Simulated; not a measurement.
# F6MgPd, PBE: a self-consistent calculation at fixed positions

Program: an electronic-structure code (development build), plane waves with its own PAW datasets. The cell matches entry 1537398 of the Crystallography Open Database, at 0.978 times its volume per atom.

## Input

Lengths are in Å, energies in eV and positions fractional. Keys for the starting density, mixing and convergence are left out.

```yaml
crystal:
  lattice:
    - [2.471472, 4.280709, 0.0]
    - [-2.471472, 4.280709, 0.0]
    - [0.0, -2.853806, 4.459896]
  atoms:
    - { symbol: F, position: [0.244, 0.624, 0.775] }
    - { symbol: F, position: [0.907, 0.244, 0.775] }
    - { symbol: F, position: [0.624, 0.907, 0.775] }
    - { symbol: F, position: [0.756, 0.376, 0.225] }
    - { symbol: F, position: [0.093, 0.756, 0.225] }
    - { symbol: F, position: [0.376, 0.093, 0.225] }
    - { symbol: Mg, position: [0.5, 0.5, 0.5] }
    - { symbol: Pd, position: [0.0, 0.0, 0.0] }
kpoints:
  mp_grid: { grid: [5, 5, 4], shift: [0.0, 0.0, 0.5] }
magnetization:
  spin_polarized: false
scf:
  occupations: { method: fermi_dirac }
  lower_state_search: "off"
hamiltonian:
  pseudopotentials: { kind: paw }
  xc: pbe
basis:
  ecutwfc: 420
```

## Result

- Free energy: -13746.3415 eV per cell, -1718.2927 eV per atom (its zero depends on the PAW datasets)
- Energy extrapolated to zero smearing: -13746.3415 eV per cell
- Valence electrons: 70
- k-points at the start of the run: 50
- Spin: not polarised

Electrons near each atom are the smooth valence density's integral over a sphere (radii in Å: F 0.96, Mg 1.40, Pd 1.40). The spheres may overlap, only waves up to 11 Å⁻¹ are summed, and the values aren't ionic charges.

| Atom | Electrons |
|---|---|
| F 1 | 6.77 |
| F 2 | 6.77 |
| F 3 | 6.77 |
| F 4 | 6.77 |
| F 5 | 6.77 |
| F 6 | 6.77 |
| Mg 7 | 9.41 |
| Pd 8 | 19.04 |

Long-wave Fourier components of the smooth valence density, as its integral over the cell times exp(-iG·r), in electrons:

| h k l | d, Å | Re | Im |
|---|---|---|---|
| 0 0 1 | 4.460 | 12.0 | 0.00 |
| 0 1 0 | 4.077 | 7.69 | 0.00 |
| 1 0 0 | 4.077 | 7.70 | 0.00 |
| 1 1 -1 | 4.077 | 7.69 | 0.00 |
| 0 1 -1 | 3.606 | 23.5 | 0.00 |
| 1 0 -1 | 3.606 | 23.5 | 0.00 |
| 1 1 0 | 3.606 | 23.5 | 0.00 |
| 0 1 1 | 2.636 | 14.5 | 0.00 |
| 1 0 1 | 2.636 | 14.5 | 0.00 |
| 1 1 -2 | 2.636 | 14.5 | 0.00 |
| 1 2 -1 | 2.471 | 2.04 | 0.00 |
| 1 -1 0 | 2.471 | 2.04 | 0.00 |
| 2 1 -1 | 2.471 | 2.04 | 0.00 |
| 0 1 -2 | 2.269 | 1.79 | 0.00 |

This state isn't known to be the ground state.
